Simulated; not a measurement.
# Hg2Cs4S4, PBE: a self-consistent calculation at fixed positions

Program: an electronic-structure code (development build), plane waves with its own PAW datasets. The cell is a known structure type with other elements put in, at an estimated volume. It was generated, and needn't be a real material.

## Input

Lengths are in Å, energies in eV and positions fractional. Keys for the starting density, mixing and convergence are left out.

```yaml
crystal:
  lattice:
    - [7.985276, 0.0, 0.0]
    - [0.0, 10.078254, 0.0]
    - [0.0, 0.0, 4.596297]
  atoms:
    - { symbol: Hg, position: [0.5, 0.5, 0.0] }
    - { symbol: Hg, position: [0.0, 0.0, 0.0] }
    - { symbol: Cs, position: [0.39222, 0.83311, 0.5] }
    - { symbol: Cs, position: [0.60778, 0.16689, 0.5] }
    - { symbol: Cs, position: [0.89222, 0.66689, 0.5] }
    - { symbol: Cs, position: [0.10778, 0.33311, 0.5] }
    - { symbol: S, position: [0.23025, 0.59445, 0.0] }
    - { symbol: S, position: [0.76975, 0.40555, 0.0] }
    - { symbol: S, position: [0.73025, 0.90555, 0.0] }
    - { symbol: S, position: [0.26975, 0.09445, 0.0] }
kpoints:
  mp_grid: { grid: [3, 2, 4], shift: [0.5, 0.5, 0.5] }
magnetization:
  spin_polarized: false
scf:
  occupations: { method: fermi_dirac, width: 0.1187 }
  lower_state_search: "off"
hamiltonian:
  pseudopotentials: { kind: paw }
  xc: pbe
basis:
  ecutwfc: 420
```

## Result

- Free energy: -53926.9111 eV per cell, -5392.6911 eV per atom (its zero depends on the PAW datasets)
- Energy extrapolated to zero smearing: -53926.9111 eV per cell
- Valence electrons: 100
- k-points at the start of the run: 4
- Spin: not polarised

Electrons near each atom are the smooth valence density's integral over a sphere (radii in Å: Hg 1.40, Cs 1.40, S 1.32). The spheres may overlap, only waves up to 11 Å⁻¹ are summed, and the values aren't ionic charges.

| Atom | Electrons |
|---|---|
| Hg 1 | 18.68 |
| Hg 2 | 18.68 |
| Cs 3 | 6.70 |
| Cs 4 | 6.70 |
| Cs 5 | 6.70 |
| Cs 6 | 6.70 |
| S 7 | 5.28 |
| S 8 | 5.28 |
| S 9 | 5.28 |
| S 10 | 5.28 |

Long-wave Fourier components of the smooth valence density, as its integral over the cell times exp(-iG·r), in electrons:

| h k l | d, Å | Re | Im |
|---|---|---|---|
| 1 1 0 | 6.259 | 22.7 | 0.00 |
| 1 -1 0 | 6.259 | 22.7 | 0.00 |
| 0 2 0 | 5.039 | 28.6 | 0.00 |
| 0 0 1 | 4.596 | 28.1 | 0.00 |
| 1 2 0 | 4.261 | -4.59 | 0.00 |
| 1 -2 0 | 4.261 | 4.59 | 0.00 |
| 2 0 0 | 3.993 | 18.5 | 0.00 |
| 2 1 0 | 3.712 | -12.7 | 0.00 |
| 2 -1 0 | 3.712 | 12.7 | 0.00 |
| 1 1 1 | 3.705 | 34.1 | 0.00 |
| 1 1 -1 | 3.705 | 34.1 | 0.00 |
| 1 -1 1 | 3.705 | 34.1 | 0.00 |
| 1 -1 -1 | 3.705 | 34.1 | 0.00 |
| 0 2 1 | 3.396 | 39.6 | 0.00 |

This state isn't known to be the ground state.
